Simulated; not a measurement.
# ZrF6Cs2, PBEsol with spin-orbit coupling: a self-consistent calculation at fixed positions

Program: an electronic-structure code (development build), plane waves with its own PAW datasets. The cell is strained, with displaced atoms. It was generated, and needn't be a real material.

## Input

Lengths are in Å, energies in eV and positions fractional. Keys for the starting density, mixing and convergence are left out.

```yaml
crystal:
  lattice:
    - [3.268707, 5.662898, 0.002936]
    - [-3.268651, 5.662865, -0.000334]
    - [0.002555, 0.001174, 5.104128]
  atoms:
    - { symbol: Zr, position: [0.991422, 0.020357, 0.995812] }
    - { symbol: F, position: [0.15914, 0.690095, 0.191909] }
    - { symbol: F, position: [0.160698, 0.174613, 0.185204] }
    - { symbol: F, position: [0.683539, 0.154295, 0.206311] }
    - { symbol: F, position: [0.832903, 0.318501, 0.786287] }
    - { symbol: F, position: [0.322849, 0.834652, 0.803422] }
    - { symbol: F, position: [0.854742, 0.828032, 0.805101] }
    - { symbol: Cs, position: [0.336878, 0.337116, 0.700479] }
    - { symbol: Cs, position: [0.679064, 0.662468, 0.306833] }
kpoints:
  mp_grid: { grid: [3, 3, 4], shift: [0.0, 0.0, 0.5] }
magnetization:
  noncollinear: true
  spin_orbit: true
scf:
  occupations: { method: gaussian, width: 0.1088 }
hamiltonian:
  pseudopotentials: { kind: paw_fr }
  xc: pbesol
basis:
  ecutwfc: 420
```

## Result

- Free energy: -20125.5838 eV per cell, -2236.1760 eV per atom (its zero depends on the PAW datasets)
- Energy extrapolated to zero smearing: -20125.5838 eV per cell
- Valence electrons: 72
- k-points at the start of the run: 18
- Spin: spinor wavefunctions, with every site's spin moment under 0.01 μB

Electrons near each atom are the smooth valence density's integral over a sphere (radii in Å: Zr 1.40, F 0.96, Cs 1.40). The spheres may overlap, only waves up to 11 Å⁻¹ are summed, and the values aren't ionic charges.

| Atom | Electrons |
|---|---|
| Zr 1 | 10.21 |
| F 2 | 6.68 |
| F 3 | 6.68 |
| F 4 | 6.69 |
| F 5 | 6.70 |
| F 6 | 6.67 |
| F 7 | 6.68 |
| Cs 8 | 6.68 |
| Cs 9 | 6.68 |

Long-wave Fourier components of the smooth valence density, as its integral over the cell times exp(-iG·r), in electrons:

| h k l | d, Å | Re | Im |
|---|---|---|---|
| 1 1 0 | 5.663 | 11.5 | 0.12 |
| 1 0 0 | 5.662 | 12.0 | 0.65 |
| 0 1 0 | 5.662 | 10.5 | -0.73 |
| 0 0 1 | 5.104 | 17.4 | 0.60 |
| 1 0 1 | 3.793 | 9.97 | -1.19 |
| 0 1 -1 | 3.792 | 13.3 | 0.18 |
| 1 1 1 | 3.792 | 12.6 | 0.95 |
| 1 1 -1 | 3.791 | 8.49 | -1.45 |
| 0 1 1 | 3.790 | 9.21 | -0.68 |
| 1 0 -1 | 3.789 | 12.8 | -1.20 |
| 2 1 0 | 3.269 | 1.98 | 0.71 |
| 1 2 0 | 3.269 | 1.95 | 0.07 |
| 1 -1 0 | 3.269 | 1.82 | 0.34 |
| 2 2 0 | 2.831 | -11.3 | 0.04 |

This state isn't known to be the ground state.
